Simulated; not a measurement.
# AgO6TeBa2, B3LYP: a self-consistent calculation at fixed positions

Program: an electronic-structure code (development build), plane waves with its own PAW datasets. The cell is a known structure type with other elements put in, then strained and with its atoms displaced. It was generated, and needn't be a real material.

## Input

Lengths are in Å, energies in eV and positions fractional. Keys for the starting density, mixing and convergence are left out.

```yaml
crystal:
  lattice:
    - [0.030771, 5.867211, -0.009738]
    - [5.662449, 0.030771, 0.014038]
    - [2.835759, 2.956518, -4.409973]
  atoms:
    - { symbol: Ag, position: [0.999118, 0.996635, 0.004156] }
    - { symbol: O, position: [0.243352, 0.250504, 0.004738] }
    - { symbol: O, position: [0.262025, 0.759409, 0.000796] }
    - { symbol: O, position: [0.759012, 0.737598, 0.992425] }
    - { symbol: O, position: [0.728355, 0.24233, 0.999117] }
    - { symbol: Te, position: [0.509484, 0.496738, 0.996475] }
    - { symbol: O, position: [0.279366, 0.27494, 0.447856] }
    - { symbol: O, position: [0.721377, 0.727005, 0.560889] }
    - { symbol: Ba, position: [0.749269, 0.254316, 0.493859] }
    - { symbol: Ba, position: [0.251897, 0.74595, 0.49505] }
kpoints:
  mp_grid: { grid: [2, 2, 2], shift: [0, 0, 0] }
magnetization:
  spin_polarized: false
scf:
  occupations: { method: fermi_dirac }
hamiltonian:
  pseudopotentials: { kind: paw }
  xc: b3lyp
basis:
  ecutwfc: 420
```

## Result

The hybrid ran on the mesh above. Its free energy and density were then corrected to a 4×4×4 mesh, by adding the change that a BLYP run showed between the two meshes.

- Free energy: -29947.1215 eV per cell, -2994.7122 eV per atom (its zero depends on the PAW datasets)
- Valence electrons: 91
- k-points at the start of the run: 8
- Spin: not polarised

Electrons near each atom are the smooth valence density's integral over a sphere (radii in Å: Ag 1.40, O 0.95, Te 1.40, Ba 1.40). The spheres may overlap, only waves up to 11 Å⁻¹ are summed, and the values aren't ionic charges.

| Atom | Electrons |
|---|---|
| Ag 1 | 18.29 |
| O 2 | 5.70 |
| O 3 | 5.70 |
| O 4 | 5.73 |
| O 5 | 5.77 |
| Te 6 | 14.84 |
| O 7 | 5.71 |
| O 8 | 5.75 |
| Ba 9 | 7.35 |
| Ba 10 | 7.35 |

Long-wave Fourier components of the smooth valence density, as its integral over the cell times exp(-iG·r), in electrons:

| h k l | d, Å | Re | Im |
|---|---|---|---|
| 1 0 1 | 4.893 | 0.72 | 0.14 |
| 1 0 0 | 4.878 | 0.87 | 0.74 |
| 0 1 0 | 4.776 | 1.77 | 0.08 |
| 0 1 1 | 4.755 | 1.44 | -0.53 |
| 0 0 1 | 4.412 | 26.9 | -0.17 |
| 1 1 1 | 4.096 | 25.8 | -1.03 |
| 1 -1 0 | 4.053 | 25.9 | -1.90 |
| 1 1 0 | 3.004 | 19.7 | -0.02 |
| 1 1 2 | 3.000 | 19.9 | 0.50 |
| 1 -1 1 | 2.994 | 19.7 | -1.28 |
| 1 -1 -1 | 2.976 | 19.7 | -2.10 |
| 2 0 1 | 2.933 | 19.2 | -1.64 |
| 0 2 1 | 2.831 | 18.3 | -0.04 |
| 1 0 2 | 2.633 | 6.05 | -0.66 |

This state isn't known to be the ground state.
